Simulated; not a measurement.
# Bi4MgS7, a composed functional: a self-consistent calculation at fixed positions

Program: an electronic-structure code (development build), plane waves with its own PAW datasets. The cell is a known structure type with other elements put in, then strained and with its atoms displaced. It was generated, and needn't be a real material.

## Input

Lengths are in Å, energies in eV and positions fractional. Keys for the starting density, mixing and convergence are left out.

```yaml
crystal:
  lattice:
    - [0.035082, 3.971479, -0.034293]
    - [6.277455, -1.928672, 0.101064]
    - [2.788468, 0.125453, -11.381545]
  atoms:
    - { symbol: Bi, position: [0.157231, 0.276917, 0.060577] }
    - { symbol: Bi, position: [0.943697, 0.751489, 0.928603] }
    - { symbol: Bi, position: [0.361051, 0.677564, 0.306522] }
    - { symbol: Bi, position: [0.596922, 0.360377, 0.658946] }
    - { symbol: Mg, position: [0.912185, 0.956057, 0.51544] }
    - { symbol: S, position: [0.011255, 0.923688, 0.314871] }
    - { symbol: S, position: [0.978571, 0.020753, 0.708312] }
    - { symbol: S, position: [0.232867, 0.554368, 0.83583] }
    - { symbol: S, position: [0.715024, 0.48872, 0.147068] }
    - { symbol: S, position: [0.378832, 0.693943, 0.580985] }
    - { symbol: S, position: [0.715841, 0.336572, 0.448559] }
    - { symbol: S, position: [0.556481, 0.955994, 0.998621] }
kpoints:
  mp_grid: { grid: [5, 3, 2], shift: [0.5, 0.0, 0.0] }
magnetization:
  spin_polarized: false
scf:
  occupations: { method: fermi_dirac }
  lower_state_search: "off"
hamiltonian:
  pseudopotentials: { kind: paw }
  xc: { exchange: r2scan, correlation: pbesol }
basis:
  ecutwfc: 500
```

## Result

- Free energy: -57996.4452 eV per cell, -4833.0371 eV per atom (its zero depends on the PAW datasets)
- Energy extrapolated to zero smearing: -57996.4437 eV per cell
- Valence electrons: 112
- k-points at the start of the run: 16
- Spin: not polarised

Electrons near each atom are the smooth valence density's integral over a sphere (radii in Å: Bi 1.40, Mg 1.40, S 1.32). The spheres may overlap, only waves up to 11 Å⁻¹ are summed, and the values aren't ionic charges.

| Atom | Electrons |
|---|---|
| Bi 1 | 12.60 |
| Bi 2 | 12.84 |
| Bi 3 | 12.62 |
| Bi 4 | 12.66 |
| Mg 5 | 9.09 |
| S 6 | 5.49 |
| S 7 | 5.36 |
| S 8 | 5.42 |
| S 9 | 5.37 |
| S 10 | 5.42 |
| S 11 | 5.32 |
| S 12 | 5.40 |

Long-wave Fourier components of the smooth valence density, as its integral over the cell times exp(-iG·r), in electrons:

| h k l | d, Å | Re | Im |
|---|---|---|---|
| 0 0 1 | 11.416 | 1.61 | 2.14 |
| 0 1 0 | 6.134 | -6.56 | 8.89 |
| 0 1 1 | 5.994 | 1.85 | 0.79 |
| 0 0 2 | 5.708 | 10.8 | -4.09 |
| 0 1 -1 | 4.958 | -8.87 | -0.93 |
| 0 1 2 | 4.744 | -16.0 | 0.41 |
| 0 0 3 | 3.805 | 17.1 | 7.09 |
| 1 0 0 | 3.792 | 6.81 | 0.16 |
| 0 1 -2 | 3.777 | 34.2 | -6.49 |
| 1 -1 0 | 3.763 | 13.3 | 0.64 |
| 1 0 1 | 3.696 | 0.94 | -6.67 |
| 1 -1 -1 | 3.631 | -10.2 | -3.05 |
| 0 1 3 | 3.619 | -28.5 | 0.10 |
| 1 -1 1 | 3.519 | 12.2 | 2.15 |

This state isn't known to be the ground state.
